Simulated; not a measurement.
# Ga4Mn4, r2SCAN: a self-consistent calculation at fixed positions

Program: an electronic-structure code (development build), plane waves with its own PAW datasets. The cell is a known structure type with other elements put in, at an estimated volume. It was generated, and needn't be a real material.

## Input

Lengths are in Å, energies in eV and positions fractional. Keys for the starting density, mixing and convergence are left out.

```yaml
crystal:
  lattice:
    - [0.0, 3.69473973, 0.0]
    - [3.69473973, 0.0, 0.0]
    - [1.84737036, 1.84737036, -9.8271488]
  atoms:
    - { symbol: Ga, position: [0.335, 0.335, 0.33] }
    - { symbol: Ga, position: [0.085, 0.585, 0.83] }
    - { symbol: Ga, position: [0.415, 0.915, 0.17] }
    - { symbol: Ga, position: [0.665, 0.665, 0.67] }
    - { symbol: Mn, position: [0.199, 0.199, 0.602] }
    - { symbol: Mn, position: [0.949, 0.449, 0.102] }
    - { symbol: Mn, position: [0.551, 0.051, 0.898] }
    - { symbol: Mn, position: [0.801, 0.801, 0.398] }
kpoints:
  mp_grid: { grid: [5, 5, 2], shift: [0.5, 0.5, 0.5] }
magnetization:
  spin_polarized: false
scf:
  occupations: { method: fermi_dirac }
  lower_state_search: "off"
hamiltonian:
  pseudopotentials: { kind: paw }
  xc: r2scan
basis:
  ecutwfc: 500
```

## Result

- Free energy: -30768.6935 eV per cell, -3846.0867 eV per atom (its zero depends on the PAW datasets)
- Energy extrapolated to zero smearing: -30768.3765 eV per cell
- Valence electrons: 112
- k-points at the start of the run: 15
- Spin: not polarised

Electrons near each atom are the smooth valence density's integral over a sphere (radii in Å: Ga 1.40, Mn 1.40). The spheres may overlap, only waves up to 11 Å⁻¹ are summed, and the values aren't ionic charges.

| Atom | Electrons |
|---|---|
| Ga 1 | 12.27 |
| Ga 2 | 12.27 |
| Ga 3 | 12.27 |
| Ga 4 | 12.27 |
| Mn 5 | 14.10 |
| Mn 6 | 14.10 |
| Mn 7 | 14.10 |
| Mn 8 | 14.10 |

Long-wave Fourier components of the smooth valence density, as the integral over the cell of the density times exp(-iG·r), in electrons:

| h k l | d, Å | Re | Im |
|---|---|---|---|
| 0 0 2 | 4.914 | -9.09 | 0.00 |
| 0 1 0 | 3.631 | -2.89 | 2.89 |
| 1 0 0 | 3.631 | -2.89 | -2.89 |
| 0 1 1 | 3.631 | -2.89 | -2.89 |
| 1 0 1 | 3.631 | -2.89 | 2.89 |
| 0 1 2 | 3.218 | 1.11 | -1.11 |
| 1 0 2 | 3.218 | 1.11 | 1.11 |
| 0 1 -1 | 3.218 | 1.11 | 1.11 |
| 1 0 -1 | 3.218 | 1.11 | -1.11 |
| 0 1 3 | 2.692 | 11.5 | 11.5 |
| 1 0 3 | 2.692 | 11.5 | -11.5 |
| 0 1 -2 | 2.692 | 11.5 | -11.5 |
| 1 0 -2 | 2.692 | 11.5 | 11.5 |
| 1 1 0 | 2.525 | -45.2 | 0.00 |

This state isn't known to be the ground state. Spin polarisation was switched off, and a magnetic state may lie much lower.
